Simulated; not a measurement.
# Sr3Sn2Ag2Sb4Rh2, PBE: a self-consistent calculation at fixed positions

Program: an electronic-structure code (development build), plane waves with its own PAW datasets. The cell is a stack of two films. It was generated, and needn't be a real material.

## Input

Lengths are in Å, energies in eV and positions fractional. Keys for the starting density, mixing and convergence are left out.

```yaml
crystal:
  lattice:
    - [4.596211, -0.066335, 0.053474]
    - [2.162291, 9.088141, 0.082608]
    - [0.096007, 0.048994, 9.096698]
  atoms:
    - { symbol: Sr, position: [0.92009, 0.437841, 0.177707] }
    - { symbol: Sn, position: [0.275121, 0.7185, 0.224866] }
    - { symbol: Sn, position: [0.548779, 0.144362, 0.118632] }
    - { symbol: Ag, position: [0.134998, 0.026849, 0.264544] }
    - { symbol: Ag, position: [0.727023, 0.835779, 0.091263] }
    - { symbol: Sb, position: [0.368978, 0.200516, 0.55576] }
    - { symbol: Sb, position: [0.282845, 0.373518, 0.831989] }
    - { symbol: Sr, position: [0.723733, 0.503901, 0.552905] }
    - { symbol: Sr, position: [0.926034, 0.059561, 0.839576] }
    - { symbol: Sb, position: [0.059185, 0.782001, 0.545934] }
    - { symbol: Sb, position: [0.556209, 0.781851, 0.839902] }
    - { symbol: Rh, position: [0.502388, 0.938979, 0.552873], spin: 1.0 }
    - { symbol: Rh, position: [0.141774, 0.636743, 0.835155], spin: 1.0 }
kpoints:
  mp_grid: { grid: [4, 2, 2], shift: [0.5, 0.0, 0.5] }
magnetization:
  spin_polarized: true
scf:
  occupations: { method: cold, width: 0.1984 }
hamiltonian:
  pseudopotentials: { kind: paw }
  xc: pbe
basis:
  ecutwfc: 420
```

## Result

- Free energy: -76608.9732 eV per cell, -5892.9979 eV per atom (its zero depends on the PAW datasets)
- Energy extrapolated to zero smearing: -76608.9643 eV per cell
- Valence electrons: 190
- k-points at the start of the run: 8
- Spin: collinear, with every site's spin moment under 0.01 μB

Electrons near each atom are the smooth valence density's integral over a sphere (radii in Å: Sr 1.40, Sn 1.40, Ag 1.40, Sb 1.40, Rh 1.40). The spheres may overlap, only waves up to 11 Å⁻¹ are summed, and the values aren't ionic charges.

| Atom | Electrons |
|---|---|
| Sr 1 | 7.97 |
| Sn 2 | 12.21 |
| Sn 3 | 12.23 |
| Ag 4 | 17.98 |
| Ag 5 | 18.17 |
| Sb 6 | 13.17 |
| Sb 7 | 13.19 |
| Sr 8 | 8.00 |
| Sr 9 | 8.03 |
| Sb 10 | 13.09 |
| Sb 11 | 13.20 |
| Rh 12 | 16.24 |
| Rh 13 | 16.29 |

Long-wave Fourier components of the smooth valence density, as its integral over the cell times exp(-iG·r), in electrons:

| h k l | d, Å | Re | Im |
|---|---|---|---|
| 0 1 0 | 9.118 | 28.3 | 30.9 |
| 0 0 1 | 9.095 | 6.23 | 4.88 |
| 0 1 1 | 6.478 | -12.4 | -15.2 |
| 0 1 -1 | 6.401 | -4.85 | 28.4 |
| 0 2 0 | 4.559 | -11.9 | 3.55 |
| 0 0 2 | 4.547 | -8.18 | -18.7 |
| 1 0 0 | 4.486 | -8.55 | -21.3 |
| 1 1 0 | 4.424 | -22.7 | 15.0 |
| 0 2 1 | 4.095 | -14.2 | -12.4 |
| 0 1 2 | 4.089 | 6.39 | -19.7 |
| 0 2 -1 | 4.056 | -4.56 | 8.53 |
| 1 0 1 | 4.054 | 9.46 | 5.45 |
| 0 1 -2 | 4.050 | 10.2 | 19.2 |
| 1 1 1 | 4.017 | -21.5 | 1.50 |

This state isn't known to be the ground state.
